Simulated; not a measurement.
# Ti2B4, PBE: a self-consistent calculation at fixed positions

Program: an electronic-structure code (development build), plane waves with its own PAW datasets. The cell matches entry 2002799 of the Crystallography Open Database, at 1.008 times its volume per atom.

## Input

Lengths are in Å, energies in eV and positions fractional. Keys for the starting density, mixing and convergence are left out.

```yaml
crystal:
  lattice:
    - [3.03715162, 0.0, 0.0]
    - [-1.51857581, 2.63024629, 0.0]
    - [0.0, 0.0, 6.47374903]
  atoms:
    - { symbol: Ti, position: [0.0, 0.0, 0.0], spin: 1, spin_axis: [-0.98026, 0.17468, -0.09262] }
    - { symbol: Ti, position: [0.0, 0.0, 0.5], spin: 1, spin_axis: [-0.54098, -0.61048, 0.57849] }
    - { symbol: B, position: [0.3333, 0.6667, 0.25] }
    - { symbol: B, position: [0.3333, 0.6667, 0.75] }
    - { symbol: B, position: [0.6666, 0.3333, 0.25] }
    - { symbol: B, position: [0.6666, 0.3333, 0.75] }
kpoints:
  mp_grid: { grid: [7, 7, 3], shift: [0.0, 0.0, 0.5] }
magnetization:
  noncollinear: true
  spin_orbit: false
scf:
  occupations: { method: cold, width: 0.0706 }
hamiltonian:
  pseudopotentials: { kind: paw }
  xc: pbe
basis:
  ecutwfc: 420
```

## Result

- Free energy: -5629.4016 eV per cell, -938.2336 eV per atom (its zero depends on the PAW datasets)
- Energy extrapolated to zero smearing: -5629.4017 eV per cell
- Valence electrons: 36
- k-points at the start of the run: 32
- Spin: spinor wavefunctions, with every site's spin moment under 0.01 μB

Electrons near each atom are the smooth valence density's integral over a sphere (radii in Å: Ti 1.40, B 1.15). The spheres may overlap, only waves up to 11 Å⁻¹ are summed, and the values aren't ionic charges.

| Atom | Electrons |
|---|---|
| Ti 1 | 11.42 |
| Ti 2 | 11.42 |
| B 3 | 3.42 |
| B 4 | 3.42 |
| B 5 | 3.42 |
| B 6 | 3.42 |

Long-wave Fourier components of the smooth valence density, as its integral over the cell times exp(-iG·r), in electrons:

| h k l | d, Å | Re | Im |
|---|---|---|---|
| 0 0 2 | 3.237 | 9.26 | 0.00 |
| 1 0 0 | 2.630 | 10.7 | 0.00 |
| 1 -1 0 | 2.630 | 10.7 | 0.00 |
| 0 1 0 | 2.630 | 10.7 | 0.00 |
| 1 0 2 | 2.041 | 11.0 | 0.00 |
| 1 0 -2 | 2.041 | 11.0 | 0.00 |
| 1 -1 2 | 2.041 | 11.0 | 0.00 |
| 1 -1 -2 | 2.041 | 11.0 | 0.00 |
| 0 1 2 | 2.041 | 11.0 | 0.00 |
| 0 1 -2 | 2.041 | 11.0 | 0.00 |
| 0 0 4 | 1.618 | 7.65 | 0.00 |
| 2 -1 0 | 1.519 | 6.30 | 0.00 |
| 1 1 0 | 1.519 | 6.30 | 0.00 |
| 1 -2 0 | 1.519 | 6.30 | 0.00 |

This state isn't known to be the ground state.
